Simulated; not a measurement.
# KCrP2S7Se, r2SCAN: a self-consistent calculation at fixed positions

Program: an electronic-structure code (development build), plane waves with its own PAW datasets. The cell is a crystal's, with a point defect. It was generated, and needn't be a real material.

## Input

Lengths are in Å, energies in eV and positions fractional. Keys for the starting density, mixing and convergence are left out.

```yaml
crystal:
  lattice:
    - [4.521988, 5.02599, -0.033453]
    - [4.532642, -5.035574, -0.014116]
    - [0.975054, 0.012562, -7.070909]
  atoms:
    - { symbol: K, position: [0.901316, 0.105485, 0.993267] }
    - { symbol: Cr, position: [0.481051, 0.499501, 0.501131] }
    - { symbol: P, position: [0.93946, 0.654683, 0.579262] }
    - { symbol: P, position: [0.345413, 0.069277, 0.412866] }
    - { symbol: S, position: [0.668156, 0.64038, 0.773614] }
    - { symbol: S, position: [0.364515, 0.328757, 0.230442] }
    - { symbol: S, position: [0.841904, 0.536903, 0.340054] }
    - { symbol: S, position: [0.467681, 0.157185, 0.670025] }
    - { symbol: S, position: [0.164418, 0.549454, 0.716642] }
    - { symbol: S, position: [0.461001, 0.812185, 0.274575] }
    - { symbol: S, position: [0.009867, 0.995455, 0.496493] }
    - { symbol: Se, position: [0.913771, 0.601665, 0.968467] }
kpoints:
  mp_grid: { grid: [3, 3, 3], shift: [0.5, 0.5, 0.0] }
magnetization:
  spin_polarized: false
scf:
  occupations: { method: fermi_dirac }
  lower_state_search: "off"
hamiltonian:
  pseudopotentials: { kind: paw }
  xc: r2scan
basis:
  ecutwfc: 500
```

## Result

- Free energy: -18263.5513 eV per cell, -1521.9626 eV per atom (its zero depends on the PAW datasets)
- Energy extrapolated to zero smearing: -18263.4287 eV per cell
- Valence electrons: 91
- k-points at the start of the run: 14
- Spin: not polarised

Electrons near each atom are the smooth valence density's integral over a sphere (radii in Å: K 1.40, Cr 1.40, P 1.39, S 1.32, Se 1.40). The spheres may overlap, only waves up to 11 Å⁻¹ are summed, and the values aren't ionic charges.

| Atom | Electrons |
|---|---|
| K 1 | 7.78 |
| Cr 2 | 13.03 |
| P 3 | 5.11 |
| P 4 | 4.84 |
| S 5 | 5.37 |
| S 6 | 5.37 |
| S 7 | 5.37 |
| S 8 | 5.27 |
| S 9 | 5.48 |
| S 10 | 5.21 |
| S 11 | 5.25 |
| Se 12 | 15.05 |

Long-wave Fourier components of the smooth valence density, as its integral over the cell times exp(-iG·r), in electrons:

| h k l | d, Å | Re | Im |
|---|---|---|---|
| 0 0 1 | 7.066 | -8.54 | 3.00 |
| 0 1 0 | 6.702 | -22.5 | 8.29 |
| 1 0 0 | 6.684 | 2.20 | 6.58 |
| 1 0 1 | 5.142 | 19.6 | 19.7 |
| 0 1 1 | 5.135 | -1.51 | -2.37 |
| 1 -1 0 | 5.031 | 11.1 | -15.0 |
| 0 1 -1 | 4.629 | 5.86 | 7.77 |
| 1 0 -1 | 4.613 | 26.9 | 6.98 |
| 1 1 0 | 4.482 | -6.59 | 2.41 |
| 1 -1 1 | 4.106 | -11.0 | -1.19 |
| 1 -1 -1 | 4.091 | -15.9 | 2.04 |
| 1 1 1 | 4.053 | -20.7 | -3.05 |
| 1 1 -1 | 3.563 | -8.34 | 1.76 |
| 0 0 2 | 3.533 | 16.7 | 5.20 |

This state isn't known to be the ground state.
